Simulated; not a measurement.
# CuBr2, PBE with spin-orbit coupling: a self-consistent calculation at fixed positions

Program: an electronic-structure code (development build), plane waves with its own PAW datasets. The cell is strained, with displaced atoms. It was generated, and needn't be a real material.

## Input

Lengths are in Å, energies in eV and positions fractional. Keys for the starting density, mixing and convergence are left out.

```yaml
crystal:
  lattice:
    - [0.007988, 3.509739, 0.016705]
    - [3.569244, -1.746581, 0.009208]
    - [-0.14746, 1.725127, -6.162333]
  atoms:
    - { symbol: Cu, position: [0.033847, 0.996879, 0.989096] }
    - { symbol: Br, position: [0.69103, 0.229546, 0.768468] }
    - { symbol: Br, position: [0.230637, 0.758608, 0.231255] }
kpoints:
  mp_grid: { grid: [6, 5, 3], shift: [0.5, 0.5, 0.5] }
magnetization:
  noncollinear: true
  spin_orbit: true
scf:
  occupations: { method: gaussian, width: 0.0691 }
hamiltonian:
  pseudopotentials: { kind: paw_fr }
  xc: pbe
basis:
  ecutwfc: 420
```

## Result

- Free energy: -12193.2227 eV per cell, -4064.4076 eV per atom (its zero depends on the PAW datasets)
- Energy extrapolated to zero smearing: -12193.2188 eV per cell
- Valence electrons: 33
- k-points at the start of the run: 45
- Spin: spinor wavefunctions, with every site's spin moment under 0.01 μB

Electrons near each atom are the smooth valence density's integral over a sphere (radii in Å: Cu 1.40, Br 1.40). The spheres may overlap, only waves up to 11 Å⁻¹ are summed, and the values aren't ionic charges.

| Atom | Electrons |
|---|---|
| Cu 1 | 18.55 |
| Br 2 | 6.14 |
| Br 3 | 6.07 |

Long-wave Fourier components of the smooth valence density, as the integral over the cell of the density times exp(-iG·r), in electrons:

| h k l | d, Å | Re | Im |
|---|---|---|---|
| 0 0 1 | 6.170 | 18.9 | 1.19 |
| 0 1 0 | 3.572 | 16.2 | 0.33 |
| 0 1 -1 | 3.131 | 8.79 | -0.95 |
| 0 0 2 | 3.085 | 8.80 | 2.00 |
| 1 0 0 | 3.073 | 13.6 | -3.29 |
| 0 1 1 | 3.052 | 20.3 | 1.51 |
| 1 -1 1 | 3.050 | 13.9 | -2.49 |
| 1 -1 0 | 3.044 | 8.48 | -4.62 |
| 1 0 1 | 3.041 | 8.77 | -3.57 |
| 1 0 -1 | 2.530 | 16.5 | -2.83 |
| 1 -1 2 | 2.503 | 16.8 | -0.51 |
| 1 -1 -1 | 2.493 | 12.0 | -4.05 |
| 1 0 2 | 2.478 | 12.7 | -1.12 |
| 0 1 -2 | 2.369 | 11.6 | -1.56 |

A later search on this cell and these settings reached a state 5.2 meV per atom lower, so the state above isn't the ground state.
